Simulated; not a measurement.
# Pd4EuH2, r2SCAN: a self-consistent calculation at fixed positions

Program: an electronic-structure code (development build), plane waves with its own PAW datasets. The cell is a known structure type with other elements put in, at an estimated volume. It was generated, and needn't be a real material.

## Input

Lengths are in Å, energies in eV and positions fractional. Keys for the starting density, mixing and convergence are left out.

```yaml
crystal:
  lattice:
    - [3.91018845, 0.0, 0.0]
    - [-1.95509422, 3.3863279, 0.0]
    - [-1.95509422, 1.12877597, 7.21463919]
  atoms:
    - { symbol: Pd, position: [0.4378, 0.5622, 0.3134] }
    - { symbol: Pd, position: [0.5622, 0.4378, 0.6866] }
    - { symbol: Pd, position: [0.1435, 0.8565, 0.4305] }
    - { symbol: Pd, position: [0.8565, 0.1435, 0.5695] }
    - { symbol: Eu, position: [0.0, 0.0, 0.0] }
    - { symbol: H, position: [0.2493, 0.7507, 0.7479] }
    - { symbol: H, position: [0.7507, 0.2493, 0.2521] }
kpoints:
  mp_grid: { grid: [5, 5, 3], shift: [0.5, 0.5, 0.0] }
magnetization:
  spin_polarized: true
scf:
  occupations: { method: gaussian, width: 0.0956 }
hamiltonian:
  pseudopotentials: { kind: paw }
  xc: r2scan
basis:
  ecutwfc: 500
```

## Result

- Free energy: -36753.3696 eV per cell, -5250.4814 eV per atom (its zero depends on the PAW datasets)
- Energy extrapolated to zero smearing: -36753.3589 eV per cell
- Valence electrons: 91
- k-points at the start of the run: 24
- Spin: collinear
- Total spin moment of the cell: about 6.8 μB

Electrons near each atom are the smooth valence density's integral over a sphere (radii in Å: Pd 1.40, Eu 1.40, H 0.66). The spheres may overlap, only waves up to 11 Å⁻¹ are summed, and the values aren't ionic charges. The spin moments are the program's own, from other spheres that don't overlap.

| Atom | Electrons | Spin moment, μB |
|---|---|---|
| Pd 1 | 17.66 | -0.07 |
| Pd 2 | 17.66 | -0.07 |
| Pd 3 | 17.92 | -0.08 |
| Pd 4 | 17.92 | -0.08 |
| Eu 5 | 14.79 | 6.73 |
| H 6 | 0.53 | 0.00 |
| H 7 | 0.53 | 0.00 |

Long-wave Fourier components of the smooth valence density, as its integral over the cell times exp(-iG·r), in electrons:

| h k l | d, Å | Re | Im |
|---|---|---|---|
| 0 0 1 | 7.215 | -27.9 | 0.00 |
| 0 0 2 | 3.607 | 8.03 | 0.00 |
| 0 1 0 | 3.346 | 2.95 | 0.00 |
| 1 0 0 | 3.346 | 2.95 | 0.00 |
| 1 -1 -1 | 3.346 | 2.94 | 0.00 |
| 0 1 1 | 3.232 | 20.8 | 0.00 |
| 1 0 -1 | 3.232 | 20.8 | 0.00 |
| 1 -1 0 | 3.232 | 20.8 | 0.00 |
| 0 1 -1 | 2.870 | -9.47 | 0.00 |
| 1 0 1 | 2.870 | -9.47 | 0.00 |
| 1 -1 -2 | 2.870 | -9.47 | 0.00 |
| 0 1 2 | 2.667 | 12.3 | 0.00 |
| 1 0 -2 | 2.667 | 12.3 | 0.00 |
| 1 -1 1 | 2.667 | 12.4 | 0.00 |

This state isn't known to be the ground state.
